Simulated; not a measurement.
# Hg3Sb2S8Na2, LDA: a self-consistent calculation at fixed positions

Program: an electronic-structure code (development build), plane waves with its own PAW datasets. The cell is a known structure type with other elements put in, then strained and with its atoms displaced. It was generated, and needn't be a real material.

## Input

Lengths are in Å, energies in eV and positions fractional. Keys for the starting density, mixing and convergence are left out.

```yaml
crystal:
  lattice:
    - [4.991626, 4.128502, 0.039575]
    - [5.011542, -4.151358, -0.199276]
    - [0.974823, -0.277032, -9.51346]
  atoms:
    - { symbol: Hg, position: [0.631846, 0.35758, 0.500723] }
    - { symbol: Hg, position: [0.164082, 0.847871, 0.514903] }
    - { symbol: Hg, position: [0.480392, 0.521179, 0.010392] }
    - { symbol: Sb, position: [0.102523, 0.431953, 0.266699] }
    - { symbol: Sb, position: [0.568105, 0.887157, 0.740515] }
    - { symbol: S, position: [0.226576, 0.273702, 0.45692] }
    - { symbol: S, position: [0.71761, 0.772273, 0.539419] }
    - { symbol: S, position: [0.24424, 0.273854, 0.082906] }
    - { symbol: S, position: [0.725599, 0.751621, 0.916694] }
    - { symbol: S, position: [0.762661, 0.396121, 0.263419] }
    - { symbol: S, position: [0.588758, 0.236582, 0.741624] }
    - { symbol: S, position: [0.162105, 0.765941, 0.262197] }
    - { symbol: S, position: [0.238294, 0.842984, 0.740512] }
    - { symbol: Na, position: [0.627729, 0.946792, 0.227939] }
    - { symbol: Na, position: [0.061234, 0.378079, 0.777609] }
kpoints:
  mp_grid: { grid: [3, 3, 2], shift: [0.0, 0.5, 0.5] }
magnetization:
  spin_polarized: false
scf:
  occupations: { method: fermi_dirac }
  lower_state_search: "off"
hamiltonian:
  pseudopotentials: { kind: paw }
  xc: lda
basis:
  ecutwfc: 420
```

## Result

- Free energy: -63127.5756 eV per cell, -4208.5050 eV per atom (its zero depends on the PAW datasets)
- Energy extrapolated to zero smearing: -63127.4752 eV per cell
- Valence electrons: 156
- k-points at the start of the run: 9
- Spin: not polarised

Electrons near each atom are the smooth valence density's integral over a sphere (radii in Å: Hg 1.40, Sb 1.40, S 1.32, Na 1.40). The spheres may overlap, only waves up to 11 Å⁻¹ are summed, and the values aren't ionic charges.

| Atom | Electrons |
|---|---|
| Hg 1 | 18.69 |
| Hg 2 | 18.70 |
| Hg 3 | 18.65 |
| Sb 4 | 13.85 |
| Sb 5 | 13.93 |
| S 6 | 5.54 |
| S 7 | 5.34 |
| S 8 | 5.44 |
| S 9 | 5.68 |
| S 10 | 5.44 |
| S 11 | 5.41 |
| S 12 | 5.34 |
| S 13 | 5.59 |
| Na 14 | 8.10 |
| Na 15 | 8.10 |

Long-wave Fourier components of the smooth valence density, as its integral over the cell times exp(-iG·r), in electrons:

| h k l | d, Å | Re | Im |
|---|---|---|---|
| 0 0 1 | 9.485 | -21.2 | 0.50 |
| 1 0 0 | 6.361 | -21.7 | -5.72 |
| 0 1 0 | 6.351 | -19.6 | 4.33 |
| 0 1 1 | 5.595 | -26.7 | 17.7 |
| 1 0 1 | 5.360 | -21.0 | -13.0 |
| 1 0 -1 | 5.209 | -7.22 | 14.0 |
| 0 1 -1 | 5.008 | -5.12 | -14.6 |
| 1 1 0 | 4.967 | 7.23 | -0.82 |
| 0 0 2 | 4.742 | 5.85 | -3.12 |
| 1 1 1 | 4.630 | -7.03 | 0.15 |
| 1 1 -1 | 4.202 | -24.2 | 0.07 |
| 1 -1 0 | 4.135 | -5.47 | 0.71 |
| 0 1 2 | 4.038 | -12.6 | -5.55 |
| 1 -1 -1 | 3.873 | 21.1 | 32.5 |

This state isn't known to be the ground state.
